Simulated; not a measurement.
# Ba2Zn2S2O2, a composed functional: a self-consistent calculation at fixed positions

Program: an electronic-structure code (development build), plane waves with its own PAW datasets. The cell is strained, with displaced atoms. It was generated, and needn't be a real material.

## Input

Lengths are in Å, energies in eV and positions fractional. Keys for the starting density, mixing and convergence are left out.

```yaml
crystal:
  lattice:
    - [3.894563, 0.036269, -0.047265]
    - [1.888446, -6.260531, 0.116788]
    - [0.072981, 0.133657, -6.00154]
  atoms:
    - { symbol: Ba, position: [0.407533, 0.215538, 0.762271] }
    - { symbol: Ba, position: [0.60191, 0.787532, 0.261545] }
    - { symbol: Zn, position: [0.105173, 0.813984, 0.754322] }
    - { symbol: Zn, position: [0.881781, 0.206245, 0.247214] }
    - { symbol: S, position: [0.690779, 0.603002, 0.750174] }
    - { symbol: S, position: [0.310074, 0.394697, 0.253757] }
    - { symbol: O, position: [0.003232, 0.986672, 0.006668] }
    - { symbol: O, position: [0.982273, 0.995899, 0.507301] }
kpoints:
  mp_grid: { grid: [5, 3, 3], shift: [0.0, 0.0, 0.5] }
magnetization:
  spin_polarized: false
scf:
  occupations: { method: fermi_dirac }
  lower_state_search: "off"
hamiltonian:
  pseudopotentials: { kind: paw }
  xc: { exchange: b88, correlation: vwn5 }
basis:
  ecutwfc: 420
```

## Result

- Free energy: -21806.5476 eV per cell, -2725.8184 eV per atom (its zero depends on the PAW datasets)
- Energy extrapolated to zero smearing: -21806.5476 eV per cell
- Valence electrons: 68
- k-points at the start of the run: 23
- Spin: not polarised

Electrons near each atom are the smooth valence density's integral over a sphere (radii in Å: Ba 1.40, Zn 1.40, S 1.32, O 0.95). The spheres may overlap, only waves up to 11 Å⁻¹ are summed, and the values aren't ionic charges.

| Atom | Electrons |
|---|---|
| Ba 1 | 7.44 |
| Ba 2 | 7.44 |
| Zn 3 | 12.05 |
| Zn 4 | 11.72 |
| S 5 | 5.51 |
| S 6 | 5.54 |
| O 7 | 5.77 |
| O 8 | 5.72 |

Long-wave Fourier components of the smooth valence density, as the integral over the cell of the density times exp(-iG·r), in electrons:

| h k l | d, Å | Re | Im |
|---|---|---|---|
| 0 1 0 | 6.273 | 13.9 | 0.12 |
| 0 0 1 | 5.996 | 0.39 | 0.04 |
| 0 1 -1 | 4.434 | 12.7 | -1.42 |
| 0 1 1 | 4.242 | -12.4 | 0.66 |
| 1 0 0 | 3.737 | 13.8 | 1.30 |
| 1 1 0 | 3.700 | 17.1 | 0.93 |
| 1 0 1 | 3.224 | 10.3 | -0.58 |
| 1 1 1 | 3.162 | -7.68 | 0.44 |
| 0 2 0 | 3.137 | -9.21 | 2.89 |
| 1 1 -1 | 3.135 | 8.42 | -0.44 |
| 1 0 -1 | 3.122 | -9.54 | -1.29 |
| 0 0 2 | 2.998 | -19.8 | 0.50 |
| 1 -1 0 | 2.875 | 9.89 | -0.79 |
| 0 2 -1 | 2.831 | 2.19 | -1.03 |

This state isn't known to be the ground state.
